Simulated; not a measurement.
# Se4SnCdCu2, revPBE: a self-consistent calculation at fixed positions

Program: an electronic-structure code (development build), plane waves with its own PAW datasets. The cell is strained, with displaced atoms. It was generated, and needn't be a real material.

## Input

Lengths are in Å, energies in eV and positions fractional. Keys for the starting density, mixing and convergence are left out.

```yaml
crystal:
  lattice:
    - [0.019339, 5.608731, 0.056091]
    - [5.750377, 0.019339, 0.118855]
    - [2.768688, 2.759211, -5.536902]
  atoms:
    - { symbol: Se, position: [0.407908, 0.40874, 0.714077] }
    - { symbol: Se, position: [0.596, 0.130603, 0.285612] }
    - { symbol: Se, position: [0.860428, 0.860164, 0.727818] }
    - { symbol: Se, position: [0.128422, 0.598629, 0.275854] }
    - { symbol: Sn, position: [0.502921, 0.487151, 0.998594] }
    - { symbol: Cd, position: [0.006794, 0.999143, 0.991923] }
    - { symbol: Cu, position: [0.752889, 0.249228, 0.499633] }
    - { symbol: Cu, position: [0.256513, 0.75056, 0.494097] }
kpoints:
  mp_grid: { grid: [4, 4, 3], shift: [0.5, 0.5, 0.0] }
magnetization:
  spin_polarized: false
scf:
  occupations: { method: fermi_dirac }
  lower_state_search: "off"
hamiltonian:
  pseudopotentials: { kind: paw }
  xc: revpbe
basis:
  ecutwfc: 420
```

## Result

- Free energy: -49443.7783 eV per cell, -6180.4723 eV per atom (its zero depends on the PAW datasets)
- Energy extrapolated to zero smearing: -49443.7775 eV per cell
- Valence electrons: 136
- k-points at the start of the run: 24
- Spin: not polarised

Electrons near each atom are the smooth valence density's integral over a sphere (radii in Å: Se 1.40, Sn 1.40, Cd 1.40, Cu 1.40). The spheres may overlap, only waves up to 11 Å⁻¹ are summed, and the values aren't ionic charges.

| Atom | Electrons |
|---|---|
| Se 1 | 15.27 |
| Se 2 | 15.26 |
| Se 3 | 15.23 |
| Se 4 | 15.23 |
| Sn 5 | 12.53 |
| Cd 6 | 18.71 |
| Cu 7 | 18.77 |
| Cu 8 | 18.72 |

Long-wave Fourier components of the smooth valence density, as its integral over the cell times exp(-iG·r), in electrons:

| h k l | d, Å | Re | Im |
|---|---|---|---|
| 0 0 1 | 5.620 | -16.4 | 0.34 |
| 0 1 0 | 5.204 | 1.49 | 0.27 |
| 1 0 0 | 5.058 | 1.00 | 0.41 |
| 0 1 1 | 5.033 | 2.36 | 0.46 |
| 1 0 1 | 4.979 | 2.73 | -0.52 |
| 1 1 1 | 4.026 | -6.01 | -1.60 |
| 1 -1 0 | 4.001 | -6.40 | -1.08 |
| 1 1 0 | 3.341 | 52.9 | 44.3 |
| 1 -1 1 | 3.282 | 53.0 | 43.9 |
| 1 -1 -1 | 3.237 | 53.1 | -48.0 |
| 1 1 2 | 3.208 | 52.6 | -41.7 |
| 0 1 -1 | 3.199 | 10.0 | 0.26 |
| 1 0 -1 | 3.144 | 12.5 | -0.32 |
| 1 0 2 | 3.088 | 8.18 | 0.59 |

This state isn't known to be the ground state.
